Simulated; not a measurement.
# KGa2S4, a composed functional: a self-consistent calculation at fixed positions

Program: an electronic-structure code (development build), plane waves with its own PAW datasets. The cell is a known structure type with other elements put in, then strained and with its atoms displaced. It was generated, and needn't be a real material.

## Input

Lengths are in Å, energies in eV and positions fractional. Keys for the starting density, mixing and convergence are left out.

```yaml
crystal:
  lattice:
    - [-0.014368, 5.726578, -0.170949]
    - [5.862243, -0.014368, 0.038201]
    - [2.888447, 3.014925, -5.430596]
  atoms:
    - { symbol: K, position: [0.979247, 0.007867, 0.016675] }
    - { symbol: Ga, position: [0.424554, 0.455987, 0.99818] }
    - { symbol: Ga, position: [0.731487, 0.196539, 0.515003] }
    - { symbol: S, position: [0.399578, 0.413414, 0.700578] }
    - { symbol: S, position: [0.582872, 0.129049, 0.298491] }
    - { symbol: S, position: [0.834221, 0.858053, 0.740976] }
    - { symbol: S, position: [0.150137, 0.57905, 0.261291] }
kpoints:
  mp_grid: { grid: [4, 4, 4], shift: [0.5, 0.0, 0.5] }
magnetization:
  spin_polarized: false
scf:
  occupations: { method: fermi_dirac, width: 0.0878 }
  lower_state_search: "off"
hamiltonian:
  pseudopotentials: { kind: paw }
  xc: { exchange: r2scan, correlation: pbesol }
basis:
  ecutwfc: 500
```

## Result

- Free energy: -12774.2327 eV per cell, -1824.8904 eV per atom (its zero depends on the PAW datasets)
- Energy extrapolated to zero smearing: -12774.1437 eV per cell
- Valence electrons: 59
- k-points at the start of the run: 32
- Spin: not polarised

Electrons near each atom are the smooth valence density's integral over a sphere (radii in Å: K 1.40, Ga 1.40, S 1.32). The spheres may overlap, only waves up to 11 Å⁻¹ are summed, and the values aren't ionic charges.

| Atom | Electrons |
|---|---|
| K 1 | 8.05 |
| Ga 2 | 12.06 |
| Ga 3 | 12.15 |
| S 4 | 5.34 |
| S 5 | 5.34 |
| S 6 | 5.29 |
| S 7 | 5.31 |

Long-wave Fourier components of the smooth valence density, as its integral over the cell times exp(-iG·r), in electrons:

| h k l | d, Å | Re | Im |
|---|---|---|---|
| 0 0 1 | 5.357 | 3.68 | 0.44 |
| 1 0 1 | 5.174 | -3.32 | -15.9 |
| 0 1 0 | 5.171 | -1.83 | -13.7 |
| 0 1 1 | 5.115 | -8.18 | 8.05 |
| 1 0 0 | 4.925 | -6.72 | 6.61 |
| 1 -1 0 | 4.103 | 6.76 | 6.97 |
| 1 1 1 | 4.085 | 4.48 | 2.07 |
| 1 -1 1 | 3.341 | 23.6 | 11.4 |
| 1 1 2 | 3.302 | 22.2 | -3.43 |
| 1 1 0 | 3.197 | 19.5 | 22.1 |
| 1 -1 -1 | 3.179 | 23.5 | -8.86 |
| 1 0 2 | 3.113 | -2.38 | 4.22 |
| 0 1 -1 | 3.067 | -5.88 | 6.77 |
| 0 1 2 | 3.032 | -0.77 | -11.5 |

This state isn't known to be the ground state.
